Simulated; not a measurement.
# Fe12Dy, r2SCAN: a self-consistent calculation at fixed positions

Program: an electronic-structure code (development build), plane waves with its own PAW datasets. The cell is a known structure type with other elements put in, at an estimated volume. It was generated, and needn't be a real material.

## Input

Lengths are in Å, energies in eV and positions fractional. Keys for the starting density, mixing and convergence are left out.

```yaml
crystal:
  lattice:
    - [0.0, 0.0, 4.599007]
    - [4.14181, -4.14181, 2.299504]
    - [4.14181, 4.14181, -2.299504]
  atoms:
    - { symbol: Fe, position: [0.0, 0.36, 0.36] }
    - { symbol: Fe, position: [0.36, 0.64, 0.36] }
    - { symbol: Fe, position: [0.0, 0.64, 0.64] }
    - { symbol: Fe, position: [0.64, 0.36, 0.64] }
    - { symbol: Fe, position: [0.5, 0.0, 0.5] }
    - { symbol: Fe, position: [0.5, 0.5, 0.0] }
    - { symbol: Fe, position: [0.0, 0.0, 0.5] }
    - { symbol: Fe, position: [0.0, 0.5, 0.0] }
    - { symbol: Fe, position: [0.5, 0.78, 0.78] }
    - { symbol: Fe, position: [0.28, 0.22, 0.78] }
    - { symbol: Fe, position: [0.5, 0.22, 0.22] }
    - { symbol: Fe, position: [0.72, 0.78, 0.22] }
    - { symbol: Dy, position: [0.0, 0.0, 0.0] }
kpoints:
  mp_grid: { grid: [5, 3, 3], shift: [0.0, 0.0, 0.0] }
magnetization:
  spin_polarized: false
scf:
  occupations: { method: methfessel_paxton, width: 0.0163 }
hamiltonian:
  pseudopotentials: { kind: paw }
  xc: r2scan
basis:
  ecutwfc: 500
```

## Result

- Free energy: -64433.6482 eV per cell, -4956.4345 eV per atom (its zero depends on the PAW datasets)
- Energy extrapolated to zero smearing: -64433.6483 eV per cell
- Valence electrons: 212
- k-points at the start of the run: 23 (the crystal's symmetry wasn't imposed)
- Spin: not polarised

Electrons near each atom are the smooth valence density's integral over a sphere (radii in Å: Fe 1.40, Dy 1.40). The spheres may overlap, only waves up to 11 Å⁻¹ are summed, and the values aren't ionic charges.

| Atom | Electrons |
|---|---|
| Fe 1 | 15.94 |
| Fe 2 | 15.94 |
| Fe 3 | 15.94 |
| Fe 4 | 15.94 |
| Fe 5 | 16.33 |
| Fe 6 | 16.33 |
| Fe 7 | 16.33 |
| Fe 8 | 16.33 |
| Fe 9 | 16.12 |
| Fe 10 | 16.12 |
| Fe 11 | 16.12 |
| Fe 12 | 16.12 |
| Dy 13 | 17.98 |

Long-wave Fourier components of the smooth valence density, as its integral over the cell times exp(-iG·r), in electrons:

| h k l | d, Å | Re | Im |
|---|---|---|---|
| 0 0 1 | 5.857 | -8.78 | 0.00 |
| 0 1 0 | 5.857 | -8.78 | 0.00 |
| 0 1 1 | 4.142 | -14.4 | 0.00 |
| 0 1 -1 | 4.142 | -14.4 | 0.00 |
| 1 1 -1 | 4.021 | -6.63 | 0.00 |
| 1 0 -1 | 4.021 | -6.63 | 0.00 |
| 1 1 0 | 4.021 | -6.63 | 0.00 |
| 1 0 0 | 4.021 | -6.63 | 0.00 |
| 0 0 2 | 2.929 | 7.06 | 0.00 |
| 0 2 0 | 2.929 | 7.06 | 0.00 |
| 1 1 -2 | 2.885 | 10.4 | 0.00 |
| 1 2 -1 | 2.885 | 10.4 | 0.00 |
| 1 0 -2 | 2.885 | 10.4 | 0.00 |
| 1 2 0 | 2.885 | 10.4 | 0.00 |

This state isn't known to be the ground state.
